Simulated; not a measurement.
# Cu6S6, r2SCAN: a self-consistent calculation at fixed positions

Program: an electronic-structure code (development build), plane waves with its own PAW datasets. The cell matches entry 1010920 of the Crystallography Open Database, at 0.976 times its volume per atom.

## Input

Lengths are in Å, energies in eV and positions fractional. Keys for the starting density, mixing and convergence are left out.

```yaml
crystal:
  lattice:
    - [3.77072519, 0.0, 0.0]
    - [-1.8853626, 3.26554521, 0.0]
    - [0.0, 0.0, 16.29483882]
  atoms:
    - { symbol: Cu, position: [0.3333, 0.6667, 0.75] }
    - { symbol: Cu, position: [0.6666, 0.3333, 0.25] }
    - { symbol: Cu, position: [0.3333, 0.6667, 0.093] }
    - { symbol: Cu, position: [0.6666, 0.3333, 0.593] }
    - { symbol: Cu, position: [0.3333, 0.6667, 0.407] }
    - { symbol: Cu, position: [0.6667, 0.3334, 0.907] }
    - { symbol: S, position: [0.0, 0.0, 0.126] }
    - { symbol: S, position: [0.0, 0.0, 0.626] }
    - { symbol: S, position: [0.0, 0.0, 0.374] }
    - { symbol: S, position: [0.0, 0.0, 0.874] }
    - { symbol: S, position: [0.0, 0.0, 0.0] }
    - { symbol: S, position: [0.0, 0.0, 0.5] }
kpoints:
  mp_grid: { grid: [6, 6, 2], shift: [0.0, 0.0, 0.5] }
magnetization:
  spin_polarized: false
scf:
  occupations: { method: fermi_dirac, width: 0.0884 }
  lower_state_search: "off"
hamiltonian:
  pseudopotentials: { kind: paw }
  xc: r2scan
basis:
  ecutwfc: 500
```

## Result

- Free energy: -45216.1781 eV per cell, -3768.0148 eV per atom (its zero depends on the PAW datasets)
- Energy extrapolated to zero smearing: -45216.1279 eV per cell
- Valence electrons: 150
- k-points at the start of the run: 36
- Spin: not polarised

Electrons near each atom are the smooth valence density's integral over a sphere (radii in Å: Cu 1.40, S 1.32). The spheres may overlap, only waves up to 11 Å⁻¹ are summed, and the values aren't ionic charges.

| Atom | Electrons |
|---|---|
| Cu 1 | 17.88 |
| Cu 2 | 17.88 |
| Cu 3 | 18.81 |
| Cu 4 | 18.81 |
| Cu 5 | 18.81 |
| Cu 6 | 18.81 |
| S 7 | 5.72 |
| S 8 | 5.72 |
| S 9 | 5.72 |
| S 10 | 5.72 |
| S 11 | 5.82 |
| S 12 | 5.82 |

Long-wave Fourier components of the smooth valence density, as its integral over the cell times exp(-iG·r), in electrons:

| h k l | d, Å | Re | Im |
|---|---|---|---|
| 0 0 2 | 8.147 | 2.47 | 0.00 |
| 0 0 4 | 4.074 | -20.3 | 0.00 |
| 0 1 0 | 3.265 | -27.5 | 0.00 |
| 1 -1 0 | 3.265 | -27.6 | -0.01 |
| 1 0 0 | 3.265 | -27.6 | -0.01 |
| 0 1 1 | 3.202 | 2.70 | 0.00 |
| 0 1 -1 | 3.202 | -2.72 | 0.01 |
| 1 -1 1 | 3.202 | 2.71 | 0.00 |
| 1 -1 -1 | 3.202 | -2.71 | 0.00 |
| 1 0 1 | 3.202 | -2.71 | 0.01 |
| 1 0 -1 | 3.202 | 2.72 | 0.00 |
| 0 1 2 | 3.031 | 8.27 | -0.01 |
| 0 1 -2 | 3.031 | 8.28 | 0.01 |
| 1 -1 2 | 3.031 | 8.28 | 0.00 |

This state isn't known to be the ground state.
